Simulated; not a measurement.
# TiI2, HSE06: a self-consistent calculation at fixed positions

Program: an electronic-structure code (development build), plane waves with its own PAW datasets. The cell is a known structure type with other elements put in, at an estimated volume. It was generated, and needn't be a real material.

## Input

Lengths are in Å, energies in eV and positions fractional. Keys for the starting density, mixing and convergence are left out.

```yaml
crystal:
  lattice:
    - [2.056057, 3.561193, 0.0]
    - [-2.056057, 3.561193, 0.0]
    - [0.0, 0.0, 6.64585]
  atoms:
    - { symbol: Ti, position: [0.0, 0.0, 0.0], spin: 1.0 }
    - { symbol: I, position: [0.3333, 0.3334, 0.2492], spin: 0.0 }
    - { symbol: I, position: [0.6667, 0.6666, 0.7508], spin: 0.0 }
kpoints:
  mp_grid: { grid: [5, 5, 3], shift: [0, 0, 0] }
magnetization:
  spin_polarized: true
scf:
  occupations: { method: fermi_dirac }
hamiltonian:
  pseudopotentials: { kind: paw }
  xc: hse06
basis:
  ecutwfc: 420
```

## Result

- Free energy: -17537.2087 eV per cell, -5845.7362 eV per atom (its zero depends on the PAW datasets)
- Energy extrapolated to zero smearing: -17537.2087 eV per cell
- Valence electrons: 46
- k-points at the start of the run: 24
- Spin: collinear
- Total spin moment of the cell: about 2.0 μB

Electrons near each atom are the smooth valence density's integral over a sphere (radii in Å: Ti 1.40, I 1.40). The spheres may overlap, only waves up to 11 Å⁻¹ are summed, and the values aren't ionic charges. The spin moments are the program's own, from other spheres that don't overlap.

| Atom | Electrons | Spin moment, μB |
|---|---|---|
| Ti 1 | 10.66 | 1.68 |
| I 2 | 15.19 | -0.01 |
| I 3 | 15.19 | -0.01 |

Long-wave Fourier components of the smooth valence density, as its integral over the cell times exp(-iG·r), in electrons:

| h k l | d, Å | Re | Im |
|---|---|---|---|
| 0 0 1 | 6.646 | 10.7 | 0.00 |
| 0 1 0 | 3.561 | -3.40 | 0.00 |
| 1 1 0 | 3.561 | -3.39 | 0.00 |
| 1 0 0 | 3.561 | -3.39 | 0.00 |
| 0 0 2 | 3.323 | -14.1 | 0.00 |
| 0 1 1 | 3.139 | -10.7 | 0.00 |
| 0 1 -1 | 3.139 | 25.7 | 0.00 |
| 1 1 1 | 3.139 | 25.7 | 0.00 |
| 1 1 -1 | 3.139 | -10.7 | 0.00 |
| 1 0 1 | 3.139 | -10.7 | 0.00 |
| 1 0 -1 | 3.139 | 25.7 | 0.00 |
| 0 1 2 | 2.429 | 14.2 | 0.00 |
| 0 1 -2 | 2.429 | 14.5 | 0.00 |
| 1 1 2 | 2.429 | 14.5 | 0.00 |

This state isn't known to be the ground state.
